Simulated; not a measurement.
# TbRu3B2, PBE: a self-consistent calculation at fixed positions

Program: an electronic-structure code (development build), plane waves with its own PAW datasets. The cell is strained, with displaced atoms. It was generated, and needn't be a real material.

## Input

Lengths are in Å, energies in eV and positions fractional. Keys for the starting density, mixing and convergence are left out.

```yaml
crystal:
  lattice:
    - [5.592298, 0.000745, 0.002114]
    - [-2.795504, 4.777546, -0.013243]
    - [0.001158, -0.007708, 3.094089]
  atoms:
    - { symbol: Tb, position: [0.962909, 0.970148, 0.010682] }
    - { symbol: Ru, position: [0.525352, 0.013099, 0.462164] }
    - { symbol: Ru, position: [0.494693, 0.492932, 0.453984] }
    - { symbol: Ru, position: [0.013467, 0.538599, 0.506511] }
    - { symbol: B, position: [0.313933, 0.686139, 0.975836] }
    - { symbol: B, position: [0.688585, 0.348647, 0.051306] }
kpoints:
  mp_grid: { grid: [4, 4, 6], shift: [0.0, 0.0, 0.5] }
magnetization:
  spin_polarized: true
scf:
  occupations: { method: fermi_dirac, width: 0.0162 }
hamiltonian:
  pseudopotentials: { kind: paw }
  xc: pbe
basis:
  ecutwfc: 420
```

## Result

- Free energy: -27893.5874 eV per cell, -4648.9312 eV per atom (its zero depends on the PAW datasets)
- Energy extrapolated to zero smearing: -27893.5828 eV per cell
- Valence electrons: 73
- k-points at the start of the run: 48
- Spin: collinear
- Total spin moment of the cell: about 5.9 μB

Electrons near each atom are the smooth valence density's integral over a sphere (radii in Å: Tb 1.40, Ru 1.40, B 1.15). The spheres may overlap, only waves up to 11 Å⁻¹ are summed, and the values aren't ionic charges. The spin moments are the program's own, from other spheres that don't overlap.

| Atom | Electrons | Spin moment, μB |
|---|---|---|
| Tb 1 | 16.84 | 5.95 |
| Ru 2 | 15.45 | -0.03 |
| Ru 3 | 15.31 | -0.04 |
| Ru 4 | 15.55 | -0.01 |
| B 5 | 3.07 | -0.01 |
| B 6 | 3.16 | 0.00 |

Long-wave Fourier components of the smooth valence density, as its integral over the cell times exp(-iG·r), in electrons:

| h k l | d, Å | Re | Im |
|---|---|---|---|
| 1 0 0 | 4.827 | 0.17 | 4.08 |
| 1 -1 0 | 4.826 | -0.38 | -0.79 |
| 0 1 0 | 4.778 | 0.10 | 4.56 |
| 0 0 1 | 3.094 | -14.5 | -5.87 |
| 2 -1 0 | 2.796 | 3.35 | 0.30 |
| 1 1 0 | 2.768 | 3.81 | 9.87 |
| 1 -2 0 | 2.768 | 3.16 | 2.87 |
| 1 -1 1 | 2.608 | 17.0 | -0.22 |
| 1 0 -1 | 2.607 | 15.8 | -2.14 |
| 0 1 -1 | 2.603 | 17.6 | 1.48 |
| 1 0 1 | 2.603 | 17.7 | 6.09 |
| 1 -1 -1 | 2.601 | 17.4 | 2.51 |
| 0 1 1 | 2.591 | 16.2 | 0.59 |
| 2 0 0 | 2.413 | 29.4 | 1.06 |

This state isn't known to be the ground state. An open f shell has many self-consistent states, and a run often ends in a higher one.
